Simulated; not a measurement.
# MnRh2Sn, a composed functional: a self-consistent calculation at fixed positions

Program: an electronic-structure code (development build), plane waves with its own PAW datasets. The cell is strained, with displaced atoms. It was generated, and needn't be a real material.

## Input

Lengths are in Å, energies in eV and positions fractional. Keys for the starting density, mixing and convergence are left out.

```yaml
crystal:
  lattice:
    - [-0.016169, 3.088583, 3.063422]
    - [3.052673, 0.008431, 3.038821]
    - [3.034387, 3.045697, 0.026716]
  atoms:
    - { symbol: Mn, position: [0.006016, 0.021912, 0.001389] }
    - { symbol: Rh, position: [0.250071, 0.149474, 0.348841] }
    - { symbol: Rh, position: [0.805531, 0.733478, 0.698292] }
    - { symbol: Sn, position: [0.529122, 0.442446, 0.47169] }
kpoints:
  mp_grid: { grid: [3, 3, 3], shift: [0, 0, 0] }
magnetization:
  spin_polarized: false
scf:
  occupations: { method: fermi_dirac }
hamiltonian:
  pseudopotentials: { kind: paw }
  xc:
    exchange: hjs_pbesol
    correlation: pbesol
    exx: { coeff: 0.311, omega: 0.227 }
basis:
  ecutwfc: 420
```

## Result

The hybrid ran on the mesh above. Its free energy and density were then corrected to a 5×5×5 mesh, by adding the change that a PBEsol run showed between the two meshes.

- Free energy: -22582.2761 eV per cell, -5645.5690 eV per atom (its zero depends on the PAW datasets)
- Valence electrons: 63
- k-points at the start of the run: 14
- Spin: not polarised

Electrons near each atom are the smooth valence density's integral over a sphere (radii in Å: Mn 1.40, Rh 1.40, Sn 1.40). The spheres may overlap, only waves up to 11 Å⁻¹ are summed, and the values aren't ionic charges.

| Atom | Electrons |
|---|---|
| Mn 1 | 14.81 |
| Rh 2 | 16.76 |
| Rh 3 | 16.69 |
| Sn 4 | 12.76 |

Long-wave Fourier components of the smooth valence density, as its integral over the cell times exp(-iG·r), in electrons:

| h k l | d, Å | Re | Im |
|---|---|---|---|
| 1 0 0 | 3.555 | 6.44 | 0.53 |
| 1 1 1 | 3.530 | 3.35 | -5.28 |
| 0 1 0 | 3.517 | 8.53 | -2.56 |
| 0 0 1 | 3.489 | -8.64 | -0.08 |
| 1 0 1 | 3.062 | -1.00 | 6.14 |
| 0 1 1 | 3.051 | -3.36 | -1.94 |
| 1 1 0 | 3.037 | -0.88 | -4.15 |
| 2 1 1 | 2.175 | 28.4 | -2.72 |
| 1 -1 0 | 2.174 | 25.8 | -9.88 |
| 1 2 1 | 2.154 | 25.2 | 6.99 |
| 1 0 -1 | 2.152 | 25.2 | -2.57 |
| 1 1 2 | 2.150 | 25.6 | 0.06 |
| 0 1 -1 | 2.139 | 22.9 | 5.35 |
| 2 0 1 | 1.859 | 3.63 | -0.44 |

This state isn't known to be the ground state.
